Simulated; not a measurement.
# HgI6, r2SCAN: a self-consistent calculation at fixed positions

Program: an electronic-structure code (development build), plane waves with its own PAW datasets. The system is an isolated atom, molecule or cluster in a periodic box.

## Input

Lengths are in Å, energies in eV and positions fractional. Keys for the starting density, mixing and convergence are left out.

```yaml
crystal:
  lattice:
    - [12.967928, 0.0, 0.0]
    - [0.0, 12.462153, 0.0]
    - [0.0, 0.0, 12.603035]
  atoms:
    - { symbol: Hg, position: [0.504192978, 0.499779521, 0.49827015] }
    - { symbol: I, position: [0.460031214, 0.384604895, 0.329188758] }
    - { symbol: I, position: [0.408936135, 0.667089838, 0.406497809] }
    - { symbol: I, position: [0.536239356, 0.619614213, 0.670811242] }
    - { symbol: I, position: [0.592734097, 0.332910162, 0.589305487] }
    - { symbol: I, position: [0.680074012, 0.560767258, 0.415476961] }
    - { symbol: I, position: [0.319925988, 0.43823144, 0.582439684] }
kpoints:
  mp_grid: { grid: [1, 1, 1], shift: [0.0, 0.0, 0.0] }
magnetization:
  spin_polarized: false
scf:
  occupations: { method: fermi_dirac }
  lower_state_search: "off"
hamiltonian:
  pseudopotentials: { kind: paw }
  xc: r2scan
basis:
  ecutwfc: 500
```

## Result

- Free energy: -58992.1907 eV per cell, -8427.4558 eV per atom (its zero depends on the PAW datasets)
- Energy extrapolated to zero smearing: -58991.9344 eV per cell
- Valence electrons: 122
- k-points at the start of the run: 1
- Spin: not polarised

Electrons near each atom are the smooth valence density's integral over a sphere (radii in Å: Hg 1.40, I 1.40). The spheres may overlap, only waves up to 11 Å⁻¹ are summed, and the values aren't ionic charges.

| Atom | Electrons |
|---|---|
| Hg 1 | 18.87 |
| I 2 | 15.04 |
| I 3 | 15.02 |
| I 4 | 15.03 |
| I 5 | 15.04 |
| I 6 | 15.05 |
| I 7 | 15.01 |

Long-wave Fourier components of the smooth valence density, as its integral over the cell times exp(-iG·r), in electrons:

| h k l | d, Å | Re | Im |
|---|---|---|---|
| 1 0 0 | 12.968 | -92.8 | 0.28 |
| 0 0 1 | 12.603 | -90.9 | -0.75 |
| 0 1 0 | 12.462 | -90.3 | 0.20 |
| 1 0 1 | 9.038 | 65.9 | 0.08 |
| 1 0 -1 | 9.038 | 69.1 | -1.01 |
| 1 1 0 | 8.986 | 66.5 | -0.64 |
| 1 -1 0 | 8.986 | 68.1 | 0.11 |
| 0 1 1 | 8.861 | 70.6 | 1.00 |
| 0 1 -1 | 8.861 | 66.4 | -0.61 |
| 1 1 1 | 7.316 | -51.2 | -0.17 |
| 1 1 -1 | 7.316 | -50.1 | 0.94 |
| 1 -1 1 | 7.316 | -55.6 | -0.29 |
| 1 -1 -1 | 7.316 | -42.4 | 1.06 |
| 2 0 0 | 6.484 | 37.1 | -0.45 |

This state isn't known to be the ground state.
